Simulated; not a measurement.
# Cl8Hf4Zn2, a composed functional: a self-consistent calculation at fixed positions

Program: an electronic-structure code (development build), plane waves with its own PAW datasets. The cell is a known structure type with other elements put in, at an estimated volume. It was generated, and needn't be a real material.

## Input

Lengths are in Å, energies in eV and positions fractional. Keys for the starting density, mixing and convergence are left out.

```yaml
crystal:
  lattice:
    - [0.0, 5.44009, 5.44009]
    - [5.44009, 0.0, 5.44009]
    - [5.44009, 5.44009, 0.0]
  atoms:
    - { symbol: Cl, position: [0.25286, 0.25286, 0.25286] }
    - { symbol: Cl, position: [0.25858, 0.74714, 0.74714] }
    - { symbol: Cl, position: [0.25286, 0.25286, 0.74142] }
    - { symbol: Cl, position: [0.74714, 0.25858, 0.74714] }
    - { symbol: Cl, position: [0.74142, 0.25286, 0.25286] }
    - { symbol: Cl, position: [0.74714, 0.74714, 0.74714] }
    - { symbol: Cl, position: [0.25286, 0.74142, 0.25286] }
    - { symbol: Cl, position: [0.74714, 0.74714, 0.25858] }
    - { symbol: Hf, position: [0.5, 0.5, 0.5] }
    - { symbol: Hf, position: [0.0, 0.5, 0.5] }
    - { symbol: Hf, position: [0.5, 0.5, 0.0] }
    - { symbol: Hf, position: [0.5, 0.0, 0.5] }
    - { symbol: Zn, position: [0.125, 0.125, 0.125] }
    - { symbol: Zn, position: [0.875, 0.875, 0.875] }
kpoints:
  mp_grid: { grid: [3, 3, 3], shift: [0.0, 0.0, 0.0] }
magnetization:
  spin_polarized: false
scf:
  occupations: { method: gaussian, width: 0.0166 }
  lower_state_search: "off"
hamiltonian:
  pseudopotentials: { kind: paw }
  xc: { exchange: { pbe: 0.12, rpw86: 0.88 }, correlation: lda }
basis:
  ecutwfc: 420
```

## Result

- Free energy: -79125.8946 eV per cell, -5651.8496 eV per atom (its zero depends on the PAW datasets)
- Energy extrapolated to zero smearing: -79125.8918 eV per cell
- Valence electrons: 184
- k-points at the start of the run: 4
- Spin: not polarised

Electrons near each atom are the smooth valence density's integral over a sphere (radii in Å: Cl 1.28, Hf 1.40, Zn 1.40). The spheres may overlap, only waves up to 11 Å⁻¹ are summed, and the values aren't ionic charges.

| Atom | Electrons |
|---|---|
| Cl 1 | 6.36 |
| Cl 2 | 6.36 |
| Cl 3 | 6.36 |
| Cl 4 | 6.36 |
| Cl 5 | 6.36 |
| Cl 6 | 6.36 |
| Cl 7 | 6.36 |
| Cl 8 | 6.36 |
| Hf 9 | 23.90 |
| Hf 10 | 23.90 |
| Hf 11 | 23.90 |
| Hf 12 | 23.90 |
| Zn 13 | 11.34 |
| Zn 14 | 11.34 |

Long-wave Fourier components of the smooth valence density, as its integral over the cell times exp(-iG·r), in electrons:

| h k l | d, Å | Re | Im |
|---|---|---|---|
| 0 0 1 | 6.282 | -32.4 | 0.00 |
| 0 1 0 | 6.282 | -32.4 | 0.00 |
| 1 0 0 | 6.282 | -32.4 | 0.00 |
| 1 1 1 | 6.282 | 32.4 | 0.00 |
| 1 2 1 | 3.847 | -19.1 | 0.00 |
| 2 1 1 | 3.847 | -19.1 | 0.00 |
| 0 1 -1 | 3.847 | 19.1 | 0.00 |
| 1 0 -1 | 3.847 | 19.1 | 0.00 |
| 1 1 2 | 3.847 | -19.1 | 0.00 |
| 1 -1 0 | 3.847 | 19.1 | 0.00 |
| 1 2 2 | 3.280 | -48.9 | 0.00 |
| 2 1 2 | 3.280 | -48.9 | 0.00 |
| 0 1 2 | 3.280 | -48.9 | 0.00 |
| 0 2 1 | 3.280 | -48.9 | 0.00 |

This state isn't known to be the ground state.
